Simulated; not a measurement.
# CsZn4As3, PBE: a self-consistent calculation at fixed positions

Program: an electronic-structure code (development build), plane waves with its own PAW datasets. The cell matches entry 4326066 of the Crystallography Open Database, at 0.979 times its volume per atom.

## Input

Lengths are in Å, energies in eV and positions fractional. Keys for the starting density, mixing and convergence are left out.

```yaml
crystal:
  lattice:
    - [4.149621, 0.0, 0.0]
    - [0.0, 4.149621, 0.0]
    - [0.0, 0.0, 10.496935]
  atoms:
    - { symbol: Cs, position: [0.0, 0.0, 0.5] }
    - { symbol: Zn, position: [0.0, 0.5, 0.15487] }
    - { symbol: Zn, position: [0.5, 0.0, 0.15487] }
    - { symbol: Zn, position: [0.0, 0.5, 0.84513] }
    - { symbol: Zn, position: [0.5, 0.0, 0.84513] }
    - { symbol: As, position: [0.5, 0.5, 0.28373] }
    - { symbol: As, position: [0.5, 0.5, 0.71627] }
    - { symbol: As, position: [0.0, 0.0, 0.0] }
kpoints:
  mp_grid: { grid: [4, 4, 2], shift: [0.5, 0.5, 0.0] }
magnetization:
  spin_polarized: false
scf:
  occupations: { method: fermi_dirac, width: 0.037 }
  lower_state_search: "off"
hamiltonian:
  pseudopotentials: { kind: paw }
  xc: pbe
basis:
  ecutwfc: 420
```

## Result

- Free energy: -33517.8292 eV per cell, -4189.7286 eV per atom (its zero depends on the PAW datasets)
- Energy extrapolated to zero smearing: -33517.8292 eV per cell
- Valence electrons: 102
- k-points at the start of the run: 6
- Spin: not polarised

Electrons near each atom are the smooth valence density's integral over a sphere (radii in Å: Cs 1.40, Zn 1.40, As 1.40). The spheres may overlap, only waves up to 11 Å⁻¹ are summed, and the values aren't ionic charges.

| Atom | Electrons |
|---|---|
| Cs 1 | 6.75 |
| Zn 2 | 11.35 |
| Zn 3 | 11.35 |
| Zn 4 | 11.35 |
| Zn 5 | 11.35 |
| As 6 | 14.24 |
| As 7 | 14.24 |
| As 8 | 14.30 |

Long-wave Fourier components of the smooth valence density, as its integral over the cell times exp(-iG·r), in electrons:

| h k l | d, Å | Re | Im |
|---|---|---|---|
| 0 0 1 | 10.497 | 26.3 | 0.00 |
| 0 0 2 | 5.248 | -20.1 | 0.00 |
| 0 1 0 | 4.150 | -7.29 | 0.00 |
| 1 0 0 | 4.150 | -7.29 | 0.00 |
| 0 1 1 | 3.859 | 12.1 | 0.00 |
| 0 1 -1 | 3.859 | 12.1 | 0.00 |
| 1 0 1 | 3.859 | 12.1 | 0.00 |
| 1 0 -1 | 3.859 | 12.1 | 0.00 |
| 0 0 3 | 3.499 | -15.1 | 0.00 |
| 0 1 2 | 3.255 | 33.5 | 0.00 |
| 0 1 -2 | 3.255 | 33.5 | 0.00 |
| 1 0 2 | 3.255 | 33.5 | 0.00 |
| 1 0 -2 | 3.255 | 33.5 | 0.00 |
| 1 1 0 | 2.934 | -0.54 | 0.00 |

This state isn't known to be the ground state.
